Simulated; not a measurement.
# Tl3Se3As, r2SCAN: a self-consistent calculation at fixed positions

Program: an electronic-structure code (development build), plane waves with its own PAW datasets. The cell is strained, with displaced atoms. It was generated, and needn't be a real material.

## Input

Lengths are in Å, energies in eV and positions fractional. Keys for the starting density, mixing and convergence are left out.

```yaml
crystal:
  lattice:
    - [4.85963, 2.771334, 2.304455]
    - [-4.912791, 2.828128, 2.346968]
    - [0.022605, -5.601872, 2.328604]
  atoms:
    - { symbol: Tl, position: [0.202126, 0.200653, 0.592538] }
    - { symbol: Tl, position: [0.59054, 0.209281, 0.207535] }
    - { symbol: Tl, position: [0.205136, 0.587107, 0.207187] }
    - { symbol: Se, position: [0.65087, 0.651844, 0.033298] }
    - { symbol: Se, position: [0.031955, 0.655321, 0.653228] }
    - { symbol: Se, position: [0.655017, 0.038688, 0.661177] }
    - { symbol: As, position: [0.741364, 0.7365, 0.738951] }
kpoints:
  mp_grid: { grid: [4, 4, 4], shift: [0.0, 0.5, 0.0] }
magnetization:
  spin_polarized: false
scf:
  occupations: { method: methfessel_paxton, width: 0.0116 }
  lower_state_search: "off"
hamiltonian:
  pseudopotentials: { kind: paw }
  xc: r2scan
basis:
  ecutwfc: 500
```

## Result

- Free energy: -55674.9683 eV per cell, -7953.5669 eV per atom (its zero depends on the PAW datasets)
- Energy extrapolated to zero smearing: -55674.9683 eV per cell
- Valence electrons: 102
- k-points at the start of the run: 32
- Spin: not polarised

Electrons near each atom are the smooth valence density's integral over a sphere (radii in Å: Tl 1.40, Se 1.40, As 1.40). The spheres may overlap, only waves up to 11 Å⁻¹ are summed, and the values aren't ionic charges.

| Atom | Electrons |
|---|---|
| Tl 1 | 11.20 |
| Tl 2 | 11.20 |
| Tl 3 | 11.20 |
| Se 4 | 15.21 |
| Se 5 | 15.26 |
| Se 6 | 15.16 |
| As 7 | 14.78 |

Long-wave Fourier components of the smooth valence density, as the integral over the cell of the density times exp(-iG·r), in electrons:

| h k l | d, Å | Re | Im |
|---|---|---|---|
| 0 1 0 | 5.411 | -6.54 | 18.0 |
| 0 0 1 | 5.371 | -5.80 | 19.1 |
| 1 0 0 | 5.349 | -5.82 | 18.8 |
| 1 -1 0 | 4.886 | 1.58 | -0.85 |
| 0 1 -1 | 4.884 | 1.32 | -0.90 |
| 1 0 -1 | 4.835 | 1.12 | -0.11 |
| 1 -1 1 | 3.615 | 11.1 | 10.6 |
| 1 -1 -1 | 3.613 | 10.2 | -9.18 |
| 1 1 -1 | 3.598 | 10.4 | 10.2 |
| 0 1 1 | 3.232 | -24.9 | 19.6 |
| 1 1 0 | 3.222 | -24.2 | 18.9 |
| 1 0 1 | 3.220 | -26.0 | 19.4 |
| 1 -2 0 | 2.922 | -6.89 | -3.73 |
| 0 2 -1 | 2.917 | -6.96 | 3.76 |

This state isn't known to be the ground state.
